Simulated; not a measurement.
# Ba2Tb2F12, PBE: a self-consistent calculation at fixed positions

Program: an electronic-structure code (development build), plane waves with its own PAW datasets. The cell matches entry 2006096 of the Crystallography Open Database, at 1.014 times its volume per atom.

## Input

Lengths are in Å, energies in eV and positions fractional. Keys for the starting density, mixing and convergence are left out.

```yaml
crystal:
  lattice:
    - [3.898393, 5.783043, 0.0]
    - [3.898393, -5.783043, 0.0]
    - [0.0, 0.0, -5.548869]
  atoms:
    - { symbol: Ba, position: [0.25, 0.75, 0.55642] }
    - { symbol: Ba, position: [0.75, 0.25, 0.44358] }
    - { symbol: Tb, position: [0.25, 0.25, 0.0] }
    - { symbol: Tb, position: [0.75, 0.75, 0.0] }
    - { symbol: F, position: [0.43, 0.57, 0.8443] }
    - { symbol: F, position: [0.07, 0.93, 0.8443] }
    - { symbol: F, position: [0.57, 0.43, 0.1557] }
    - { symbol: F, position: [0.93, 0.07, 0.1557] }
    - { symbol: F, position: [0.6779, 0.9341, 0.7459] }
    - { symbol: F, position: [0.8221, 0.5659, 0.7459] }
    - { symbol: F, position: [0.9341, 0.6779, 0.2541] }
    - { symbol: F, position: [0.5659, 0.8221, 0.2541] }
    - { symbol: F, position: [0.3221, 0.0659, 0.2541] }
    - { symbol: F, position: [0.1779, 0.4341, 0.2541] }
    - { symbol: F, position: [0.0659, 0.3221, 0.7459] }
    - { symbol: F, position: [0.4341, 0.1779, 0.7459] }
kpoints:
  mp_grid: { grid: [3, 3, 3], shift: [0.0, 0.0, 0.0] }
magnetization:
  spin_polarized: false
scf:
  occupations: { method: fermi_dirac }
  lower_state_search: "off"
hamiltonian:
  pseudopotentials: { kind: paw }
  xc: pbe
basis:
  ecutwfc: 420
```

## Result

- Free energy: -41498.0619 eV per cell, -2593.6289 eV per atom (its zero depends on the PAW datasets)
- Energy extrapolated to zero smearing: -41497.2657 eV per cell
- Valence electrons: 142
- k-points at the start of the run: 8
- Spin: not polarised

Electrons near each atom are the smooth valence density's integral over a sphere (radii in Å: Ba 1.40, Tb 1.40, F 0.96). The spheres may overlap, only waves up to 11 Å⁻¹ are summed, and the values aren't ionic charges.

| Atom | Electrons |
|---|---|
| Ba 1 | 7.34 |
| Ba 2 | 7.34 |
| Tb 3 | 17.10 |
| Tb 4 | 17.10 |
| F 5 | 6.71 |
| F 6 | 6.71 |
| F 7 | 6.71 |
| F 8 | 6.71 |
| F 9 | 6.69 |
| F 10 | 6.69 |
| F 11 | 6.69 |
| F 12 | 6.69 |
| F 13 | 6.69 |
| F 14 | 6.69 |
| F 15 | 6.69 |
| F 16 | 6.69 |

Long-wave Fourier components of the smooth valence density, as its integral over the cell times exp(-iG·r), in electrons:

| h k l | d, Å | Re | Im |
|---|---|---|---|
| 1 -1 0 | 5.783 | 32.6 | 0.00 |
| 0 0 1 | 5.549 | 31.9 | 0.00 |
| 0 1 1 | 4.211 | -0.20 | 0.00 |
| 0 1 -1 | 4.211 | 0.20 | 0.00 |
| 1 0 1 | 4.211 | 0.20 | 0.00 |
| 1 0 -1 | 4.211 | -0.20 | 0.00 |
| 1 -1 1 | 4.004 | 46.0 | 0.00 |
| 1 -1 -1 | 4.004 | 46.0 | 0.00 |
| 1 1 0 | 3.898 | -29.8 | 0.00 |
| 2 0 0 | 3.232 | -16.1 | 0.00 |
| 0 2 0 | 3.232 | -16.1 | 0.00 |
| 1 1 1 | 3.190 | -17.7 | 0.00 |
| 1 1 -1 | 3.190 | -17.7 | 0.00 |
| 1 -2 1 | 2.933 | 5.20 | 0.00 |

This state isn't known to be the ground state.
